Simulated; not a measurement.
# SrTi, a composed functional: a self-consistent calculation at fixed positions

Program: an electronic-structure code (development build), plane waves with its own PAW datasets. The cell is a known structure type with other elements put in, at an estimated volume. It was generated, and needn't be a real material.

## Input

Lengths are in Å, energies in eV and positions fractional. Keys for the starting density, mixing and convergence are left out.

```yaml
crystal:
  lattice:
    - [3.703497, 0.0, 0.0]
    - [0.0, 3.703497, 0.0]
    - [0.0, 0.0, 3.703497]
  atoms:
    - { symbol: Sr, position: [0.5, 0.5, 0.5], spin: 0.0 }
    - { symbol: Ti, position: [0.0, 0.0, 0.0], spin: 1.0 }
kpoints:
  mp_grid: { grid: [5, 5, 5], shift: [0, 0, 0] }
magnetization:
  spin_polarized: true
scf:
  occupations: { method: cold, width: 0.0102 }
hamiltonian:
  pseudopotentials: { kind: paw }
  xc:
    exchange: pbe
    correlation: pbe
    exx: { coeff: 0.217, omega: 0.117 }
basis:
  ecutwfc: 420
```

## Result

- Free energy: -6043.2620 eV per cell, -3021.6310 eV per atom (its zero depends on the PAW datasets)
- Energy extrapolated to zero smearing: -6043.2620 eV per cell
- Valence electrons: 22
- k-points at the start of the run: 10
- Spin: collinear
- Total spin moment of the cell: about 3.8 μB

Electrons near each atom are the smooth valence density's integral over a sphere (radii in Å: Sr 1.40, Ti 1.40). The spheres may overlap, only waves up to 11 Å⁻¹ are summed, and the values aren't ionic charges. The spin moments are the program's own, from other spheres that don't overlap.

| Atom | Electrons | Spin moment, μB |
|---|---|---|
| Sr 1 | 8.22 | 0.37 |
| Ti 2 | 10.73 | 2.29 |

Long-wave Fourier components of the smooth valence density, as its integral over the cell times exp(-iG·r), in electrons:

| h k l | d, Å | Re | Im |
|---|---|---|---|
| 0 0 1 | 3.704 | 2.73 | 0.00 |
| 0 1 0 | 3.704 | 2.65 | 0.00 |
| 1 0 0 | 3.704 | 2.73 | 0.00 |
| 0 1 1 | 2.619 | 10.3 | 0.00 |
| 0 1 -1 | 2.619 | 10.3 | 0.00 |
| 1 0 1 | 2.619 | 10.4 | 0.00 |
| 1 0 -1 | 2.619 | 10.4 | 0.00 |
| 1 1 0 | 2.619 | 10.3 | 0.00 |
| 1 -1 0 | 2.619 | 10.3 | 0.00 |
| 1 1 1 | 2.138 | 2.53 | 0.00 |
| 1 1 -1 | 2.138 | 2.53 | 0.00 |
| 1 -1 1 | 2.138 | 2.53 | 0.00 |
| 1 -1 -1 | 2.138 | 2.53 | 0.00 |
| 0 0 2 | 1.852 | 6.43 | 0.00 |

This state isn't known to be the ground state.
